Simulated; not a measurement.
# Sr4Sn2S8, PBE: a self-consistent calculation at fixed positions

Program: an electronic-structure code (development build), plane waves with its own PAW datasets. The cell is strained, with displaced atoms. It was generated, and needn't be a real material.

## Input

Lengths are in Å, energies in eV and positions fractional. Keys for the starting density, mixing and convergence are left out.

```yaml
crystal:
  lattice:
    - [-10.167945, -0.006063, 0.034716]
    - [-0.015735, -5.255701, 3.751751]
    - [-0.009469, 5.322017, 3.846155]
  atoms:
    - { symbol: Sr, position: [0.003956, 0.21532, 0.20674] }
    - { symbol: Sr, position: [0.494881, 0.2185, 0.202888] }
    - { symbol: Sr, position: [0.763503, 0.463531, 0.841441] }
    - { symbol: Sr, position: [0.234766, 0.883923, 0.501944] }
    - { symbol: Sn, position: [0.766942, 0.937045, 0.454418] }
    - { symbol: Sn, position: [0.267538, 0.455131, 0.87076] }
    - { symbol: S, position: [0.943248, 0.073706, 0.641912] }
    - { symbol: S, position: [0.054707, 0.633026, 0.09736] }
    - { symbol: S, position: [0.536338, 0.092061, 0.620957] }
    - { symbol: S, position: [0.456955, 0.620398, 0.091596] }
    - { symbol: S, position: [0.755275, 0.534388, 0.384519] }
    - { symbol: S, position: [0.237961, 0.404456, 0.517271] }
    - { symbol: S, position: [0.751023, 0.950003, 0.083873] }
    - { symbol: S, position: [0.271529, 0.070519, 0.964031] }
kpoints:
  mp_grid: { grid: [2, 3, 3], shift: [0.5, 0.5, 0.5] }
magnetization:
  spin_polarized: false
scf:
  occupations: { method: fermi_dirac }
  lower_state_search: "off"
hamiltonian:
  pseudopotentials: { kind: paw }
  xc: pbe
basis:
  ecutwfc: 420
```

## Result

- Free energy: -33459.6131 eV per cell, -2389.9724 eV per atom (its zero depends on the PAW datasets)
- Energy extrapolated to zero smearing: -33459.6131 eV per cell
- Valence electrons: 116
- k-points at the start of the run: 9
- Spin: not polarised

Electrons near each atom are the smooth valence density's integral over a sphere (radii in Å: Sr 1.40, Sn 1.40, S 1.32). The spheres may overlap, only waves up to 11 Å⁻¹ are summed, and the values aren't ionic charges.

| Atom | Electrons |
|---|---|
| Sr 1 | 7.97 |
| Sr 2 | 8.02 |
| Sr 3 | 7.94 |
| Sr 4 | 7.95 |
| Sn 5 | 12.40 |
| Sn 6 | 12.27 |
| S 7 | 5.45 |
| S 8 | 5.21 |
| S 9 | 5.19 |
| S 10 | 5.25 |
| S 11 | 5.27 |
| S 12 | 5.41 |
| S 13 | 5.31 |
| S 14 | 5.29 |

Long-wave Fourier components of the smooth valence density, as its integral over the cell times exp(-iG·r), in electrons:

| h k l | d, Å | Re | Im |
|---|---|---|---|
| 1 0 0 | 10.168 | 1.06 | -0.57 |
| 0 0 1 | 6.222 | -0.24 | -5.71 |
| 0 1 0 | 6.119 | 2.92 | -10.7 |
| 1 0 1 | 5.319 | 5.21 | -11.9 |
| 1 0 -1 | 5.296 | -11.5 | -10.2 |
| 0 1 -1 | 5.288 | -21.8 | 2.36 |
| 1 1 0 | 5.257 | -3.44 | 14.5 |
| 1 -1 0 | 5.229 | 6.83 | 10.3 |
| 2 0 0 | 5.084 | -24.3 | 6.00 |
| 1 1 -1 | 4.694 | -1.59 | -3.36 |
| 1 -1 1 | 4.689 | 0.58 | -1.94 |
| 2 0 1 | 3.946 | 6.42 | -14.4 |
| 2 0 -1 | 3.928 | 11.9 | 18.3 |
| 2 1 0 | 3.922 | 6.65 | -12.0 |

This state isn't known to be the ground state.
